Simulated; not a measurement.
# CsCrAu2S7, r2SCAN: a self-consistent calculation at fixed positions

Program: an electronic-structure code (development build), plane waves with its own PAW datasets. The cell is a known structure type with other elements put in, at an estimated volume. It was generated, and needn't be a real material.

## Input

Lengths are in Å, energies in eV and positions fractional. Keys for the starting density, mixing and convergence are left out.

```yaml
crystal:
  lattice:
    - [4.266217, 4.742885, 0.0]
    - [4.266217, -4.742885, 0.0]
    - [0.883889, 0.0, -6.649251]
  atoms:
    - { symbol: Cs, position: [0.89716, 0.10284, 0.0] }
    - { symbol: Cr, position: [0.48837, 0.51163, 0.5] }
    - { symbol: Au, position: [0.94007, 0.66113, 0.5753] }
    - { symbol: Au, position: [0.33887, 0.05993, 0.4247] }
    - { symbol: S, position: [0.67587, 0.64289, 0.7663] }
    - { symbol: S, position: [0.35711, 0.32413, 0.2337] }
    - { symbol: S, position: [0.84387, 0.52393, 0.3352] }
    - { symbol: S, position: [0.47607, 0.15613, 0.6648] }
    - { symbol: S, position: [0.17438, 0.54942, 0.7166] }
    - { symbol: S, position: [0.45058, 0.82562, 0.2834] }
    - { symbol: S, position: [0.0073, 0.9927, 0.5] }
kpoints:
  mp_grid: { grid: [3, 3, 3], shift: [0.5, 0.5, 0.0] }
magnetization:
  spin_polarized: false
scf:
  occupations: { method: cold, width: 0.0298 }
  lower_state_search: "off"
hamiltonian:
  pseudopotentials: { kind: paw }
  xc: r2scan
basis:
  ecutwfc: 500
```

## Result

- Free energy: -41727.1708 eV per cell, -3793.3792 eV per atom (its zero depends on the PAW datasets)
- Energy extrapolated to zero smearing: -41727.1707 eV per cell
- Valence electrons: 103
- k-points at the start of the run: 10
- Spin: not polarised

Electrons near each atom are the smooth valence density's integral over a sphere (radii in Å: Cs 1.40, Cr 1.40, Au 1.40, S 1.32). The spheres may overlap, only waves up to 11 Å⁻¹ are summed, and the values aren't ionic charges.

| Atom | Electrons |
|---|---|
| Cs 1 | 6.68 |
| Cr 2 | 13.43 |
| Au 3 | 19.26 |
| Au 4 | 19.26 |
| S 5 | 5.74 |
| S 6 | 5.74 |
| S 7 | 5.74 |
| S 8 | 5.74 |
| S 9 | 5.79 |
| S 10 | 5.79 |
| S 11 | 5.84 |

Long-wave Fourier components of the smooth valence density, as its integral over the cell times exp(-iG·r), in electrons:

| h k l | d, Å | Re | Im |
|---|---|---|---|
| 0 0 1 | 6.649 | -47.1 | 0.00 |
| 0 1 0 | 6.313 | -5.48 | 7.10 |
| 1 0 0 | 6.313 | -5.48 | -7.10 |
| 0 1 1 | 4.821 | -2.35 | -21.7 |
| 1 0 1 | 4.821 | -2.35 | 21.7 |
| 1 -1 0 | 4.743 | 10.3 | -26.7 |
| 0 1 -1 | 4.369 | 16.0 | 0.68 |
| 1 0 -1 | 4.369 | 16.0 | -0.68 |
| 1 1 0 | 4.229 | -13.3 | 0.00 |
| 1 -1 1 | 3.861 | -5.10 | 29.3 |
| 1 -1 -1 | 3.861 | -5.10 | 29.3 |
| 1 1 1 | 3.803 | -0.24 | 0.00 |
| 1 1 -1 | 3.373 | 21.8 | 0.00 |
| 0 0 2 | 3.325 | 16.7 | 0.00 |

This state isn't known to be the ground state.
